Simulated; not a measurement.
# C16, PBE: a self-consistent calculation at fixed positions

Program: an electronic-structure code (development build), plane waves with its own PAW datasets. The cell is a known structure type with other elements put in, then strained and with its atoms displaced. It was generated, and needn't be a real material.

## Input

Lengths are in Å, energies in eV and positions fractional. Keys for the starting density, mixing and convergence are left out.

```yaml
crystal:
  lattice:
    - [4.130975, 0.01331, -0.007947]
    - [0.010385, 3.237781, -0.005776]
    - [-1.5129, -0.017689, 7.253484]
  atoms:
    - { symbol: C, position: [0.332089, 0.257655, 0.154067] }
    - { symbol: C, position: [0.667768, 0.748112, 0.847716] }
    - { symbol: C, position: [0.771006, 0.243755, 0.174776] }
    - { symbol: C, position: [0.222655, 0.747379, 0.820149] }
    - { symbol: C, position: [0.147581, 0.251374, 0.341898] }
    - { symbol: C, position: [0.856699, 0.75745, 0.657903] }
    - { symbol: C, position: [0.657813, 0.254119, 0.455128] }
    - { symbol: C, position: [0.339094, 0.750513, 0.543412] }
    - { symbol: C, position: [0.014514, 0.24086, 0.620474] }
    - { symbol: C, position: [0.983812, 0.747412, 0.380539] }
    - { symbol: C, position: [0.46368, 0.2548, 0.64287] }
    - { symbol: C, position: [0.535267, 0.745119, 0.354675] }
    - { symbol: C, position: [0.340494, 0.245853, 0.92092] }
    - { symbol: C, position: [0.661758, 0.758633, 0.07254] }
    - { symbol: C, position: [0.887699, 0.250935, 0.896819] }
    - { symbol: C, position: [0.102543, 0.748389, 0.100715] }
kpoints:
  mp_grid: { grid: [5, 6, 3], shift: [0.5, 0.5, 0.5] }
magnetization:
  spin_polarized: false
scf:
  occupations: { method: fermi_dirac }
  lower_state_search: "off"
hamiltonian:
  pseudopotentials: { kind: paw }
  xc: pbe
basis:
  ecutwfc: 420
```

## Result

- Free energy: -3958.3988 eV per cell, -247.3999 eV per atom (its zero depends on the PAW datasets)
- Energy extrapolated to zero smearing: -3958.3346 eV per cell
- Valence electrons: 64
- k-points at the start of the run: 45
- Spin: not polarised

Electrons near each atom are the smooth valence density's integral over a sphere (radii in Å: C 1.06). The spheres may overlap, only waves up to 11 Å⁻¹ are summed, and the values aren't ionic charges.

| Atom | Electrons |
|---|---|
| C 1 | 3.88 |
| C 2 | 3.92 |
| C 3 | 3.81 |
| C 4 | 3.83 |
| C 5 | 3.88 |
| C 6 | 3.91 |
| C 7 | 3.89 |
| C 8 | 3.89 |
| C 9 | 3.86 |
| C 10 | 3.86 |
| C 11 | 3.83 |
| C 12 | 3.83 |
| C 13 | 3.79 |
| C 14 | 3.87 |
| C 15 | 3.60 |
| C 16 | 3.60 |

Long-wave Fourier components of the smooth valence density, as its integral over the cell times exp(-iG·r), in electrons:

| h k l | d, Å | Re | Im |
|---|---|---|---|
| 0 0 1 | 7.250 | -1.07 | 0.15 |
| 1 0 0 | 4.042 | -0.10 | 0.11 |
| 1 0 -1 | 3.888 | 0.03 | 0.18 |
| 0 0 2 | 3.625 | 0.89 | 0.08 |
| 1 0 1 | 3.257 | -0.06 | 0.38 |
| 0 1 0 | 3.238 | 0.05 | 0.02 |
| 1 0 -2 | 3.027 | -1.98 | 0.41 |
| 0 1 -1 | 2.960 | 1.37 | -0.13 |
| 0 1 1 | 2.953 | -1.18 | 0.20 |
| 1 1 0 | 2.534 | -1.12 | 0.43 |
| 1 -1 0 | 2.520 | 1.50 | 0.01 |
| 1 1 -1 | 2.497 | -2.08 | -0.05 |
| 1 -1 -1 | 2.479 | 1.45 | 0.07 |
| 1 0 2 | 2.459 | -1.20 | 0.06 |

This state isn't known to be the ground state.
